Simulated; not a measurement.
# Ru4Zr4, PBE: a self-consistent calculation at fixed positions

Program: an electronic-structure code (development build), plane waves with its own PAW datasets. The cell is strained, with displaced atoms. It was generated, and needn't be a real material.

## Input

Lengths are in Å, energies in eV and positions fractional. Keys for the starting density, mixing and convergence are left out.

```yaml
crystal:
  lattice:
    - [6.414178, -0.005742, 0.006809]
    - [-0.005742, 6.393989, -0.007325]
    - [0.003405, -0.003662, 3.19973]
  atoms:
    - { symbol: Ru, position: [0.001778, 0.004065, 0.008849] }
    - { symbol: Ru, position: [0.000977, 0.493428, 0.015107] }
    - { symbol: Ru, position: [0.501593, 0.999076, 0.986932] }
    - { symbol: Ru, position: [0.499318, 0.498419, 2.4e-05] }
    - { symbol: Zr, position: [0.23989, 0.251608, 0.511888] }
    - { symbol: Zr, position: [0.254113, 0.746966, 0.474063] }
    - { symbol: Zr, position: [0.748118, 0.249425, 0.497942] }
    - { symbol: Zr, position: [0.742622, 0.748643, 0.475028] }
kpoints:
  mp_grid: { grid: [3, 3, 6], shift: [0.5, 0.0, 0.5] }
magnetization:
  spin_polarized: false
scf:
  occupations: { method: fermi_dirac }
  lower_state_search: "off"
hamiltonian:
  pseudopotentials: { kind: paw }
  xc: pbe
basis:
  ecutwfc: 420
```

## Result

- Free energy: -40254.9204 eV per cell, -5031.8651 eV per atom (its zero depends on the PAW datasets)
- Energy extrapolated to zero smearing: -40254.8981 eV per cell
- Valence electrons: 112
- k-points at the start of the run: 27
- Spin: not polarised

Electrons near each atom are the smooth valence density's integral over a sphere (radii in Å: Ru 1.40, Zr 1.40). The spheres may overlap, only waves up to 11 Å⁻¹ are summed, and the values aren't ionic charges.

| Atom | Electrons |
|---|---|
| Ru 1 | 15.34 |
| Ru 2 | 15.37 |
| Ru 3 | 15.35 |
| Ru 4 | 15.37 |
| Zr 5 | 10.36 |
| Zr 6 | 10.32 |
| Zr 7 | 10.34 |
| Zr 8 | 10.31 |

Long-wave Fourier components of the smooth valence density, as its integral over the cell times exp(-iG·r), in electrons:

| h k l | d, Å | Re | Im |
|---|---|---|---|
| 1 0 0 | 6.414 | -0.20 | -0.15 |
| 0 1 0 | 6.394 | -0.33 | -1.02 |
| 1 -1 0 | 4.532 | 0.00 | 2.20 |
| 1 1 0 | 4.524 | 0.02 | -1.54 |
| 2 0 0 | 3.207 | 15.6 | -1.72 |
| 0 0 1 | 3.200 | 15.5 | -2.37 |
| 0 2 0 | 3.197 | 15.4 | 0.38 |
| 2 -1 0 | 2.869 | 0.81 | 0.31 |
| 1 0 1 | 2.866 | 0.52 | -2.21 |
| 2 1 0 | 2.865 | -0.44 | -1.02 |
| 0 1 -1 | 2.864 | -1.90 | -1.67 |
| 1 -2 0 | 2.863 | 0.04 | -0.13 |
| 1 0 -1 | 2.861 | -0.35 | 1.94 |
| 1 2 0 | 2.859 | 0.10 | -0.10 |

This state isn't known to be the ground state.
